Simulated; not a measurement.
# SnNi, a composed functional: a self-consistent calculation at fixed positions

Program: an electronic-structure code (development build), plane waves with its own PAW datasets. The cell is a known structure type with other elements put in, then strained and with its atoms displaced. It was generated, and needn't be a real material.

## Input

Lengths are in Å, energies in eV and positions fractional. Keys for the starting density, mixing and convergence are left out.

```yaml
crystal:
  lattice:
    - [3.310728, 0.002657, -0.002216]
    - [0.002657, 3.311379, 0.003085]
    - [-0.002216, 0.003085, 3.308806]
  atoms:
    - { symbol: Sn, position: [0.496531, 0.443318, 0.527784] }
    - { symbol: Ni, position: [0.006151, 0.050801, 0.029637] }
kpoints:
  mp_grid: { grid: [5, 5, 5], shift: [0.5, 0.5, 0.0] }
magnetization:
  spin_polarized: false
scf:
  occupations: { method: fermi_dirac }
  lower_state_search: "off"
hamiltonian:
  pseudopotentials: { kind: paw }
  xc:
    exchange: { pbe: { weight: 1.0, kappa: 0.92, mu: 0.2551 } }
    correlation: pbe
basis:
  ecutwfc: 420
```

## Result

- Free energy: -11911.6260 eV per cell, -5955.8130 eV per atom (its zero depends on the PAW datasets)
- Energy extrapolated to zero smearing: -11911.6022 eV per cell
- Valence electrons: 32
- k-points at the start of the run: 63
- Spin: not polarised

Electrons near each atom are the smooth valence density's integral over a sphere (radii in Å: Sn 1.40, Ni 1.38). The spheres may overlap, only waves up to 11 Å⁻¹ are summed, and the values aren't ionic charges.

| Atom | Electrons |
|---|---|
| Sn 1 | 12.30 |
| Ni 2 | 17.43 |

Long-wave Fourier components of the smooth valence density, as its integral over the cell times exp(-iG·r), in electrons:

| h k l | d, Å | Re | Im |
|---|---|---|---|
| 0 1 0 | 3.311 | 5.26 | -7.59 |
| 1 0 0 | 3.311 | 5.43 | -0.75 |
| 0 0 1 | 3.309 | 5.34 | -1.11 |
| 1 1 0 | 2.343 | 16.9 | -1.84 |
| 0 1 1 | 2.343 | 16.6 | -4.61 |
| 1 0 -1 | 2.342 | 17.9 | 2.97 |
| 1 -1 0 | 2.339 | 17.3 | 1.22 |
| 1 0 1 | 2.339 | 17.8 | -3.60 |
| 0 1 -1 | 2.338 | 17.2 | 1.60 |
| 1 1 1 | 1.913 | 3.83 | -6.23 |
| 1 -1 -1 | 1.912 | 4.18 | 5.33 |
| 1 1 -1 | 1.912 | 5.78 | -4.31 |
| 1 -1 1 | 1.908 | 5.77 | 3.34 |
| 0 2 0 | 1.656 | 10.0 | -2.69 |

This state isn't known to be the ground state.
